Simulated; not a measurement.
# Au2Y2, ωPBEh: a self-consistent calculation at fixed positions

Program: an electronic-structure code (development build), plane waves with its own PAW datasets. The cell is strained, with displaced atoms. It was generated, and needn't be a real material.

## Input

Lengths are in Å, energies in eV and positions fractional. Keys for the starting density, mixing and convergence are left out.

```yaml
crystal:
  lattice:
    - [7.154741, 0.060596, -0.028643]
    - [0.030298, 3.568042, 0.02148]
    - [-0.014322, 0.02148, 3.609562]
  atoms:
    - { symbol: Au, position: [0.947895, 0.912373, 0.931503] }
    - { symbol: Au, position: [0.477336, 0.085704, 0.898385] }
    - { symbol: "Y", position: [0.228931, 0.526627, 0.37074] }
    - { symbol: "Y", position: [0.671724, 0.574814, 0.483409] }
kpoints:
  mp_grid: { grid: [2, 3, 3], shift: [0, 0, 0] }
magnetization:
  spin_polarized: false
scf:
  occupations: { method: fermi_dirac }
hamiltonian:
  pseudopotentials: { kind: paw }
  xc: wpbeh
basis:
  ecutwfc: 420
```

## Result

The hybrid ran on the mesh above. Its free energy and density were then corrected to a 3×5×5 mesh, by adding the change that a PBE run showed between the two meshes.

- Free energy: -33984.0356 eV per cell, -8496.0089 eV per atom (its zero depends on the PAW datasets)
- Valence electrons: 60
- k-points at the start of the run: 10
- Spin: not polarised

Electrons near each atom are the smooth valence density's integral over a sphere (radii in Å: Au 1.40, Y 1.40). The spheres may overlap, only waves up to 11 Å⁻¹ are summed, and the values aren't ionic charges.

| Atom | Electrons |
|---|---|
| Au 1 | 17.88 |
| Au 2 | 18.08 |
| Y 3 | 8.82 |
| Y 4 | 8.97 |

Long-wave Fourier components of the smooth valence density, as its integral over the cell times exp(-iG·r), in electrons:

| h k l | d, Å | Re | Im |
|---|---|---|---|
| 1 0 0 | 7.154 | -3.94 | 2.12 |
| 0 0 1 | 3.609 | 12.6 | 8.54 |
| 2 0 0 | 3.577 | 14.2 | 5.14 |
| 0 1 0 | 3.567 | 11.3 | 4.05 |
| 1 0 -1 | 3.233 | 7.12 | 3.83 |
| 1 1 0 | 3.215 | -3.21 | 14.4 |
| 1 0 1 | 3.212 | -1.11 | -1.57 |
| 1 -1 0 | 3.171 | 5.37 | -8.45 |
| 0 1 1 | 2.553 | 22.7 | 10.3 |
| 2 0 -1 | 2.551 | 25.2 | -0.20 |
| 2 1 0 | 2.548 | 20.9 | 9.24 |
| 2 0 1 | 2.530 | 14.4 | 23.9 |
| 0 1 -1 | 2.522 | 19.2 | -13.5 |
| 2 -1 0 | 2.505 | 20.4 | 13.9 |

This state isn't known to be the ground state.
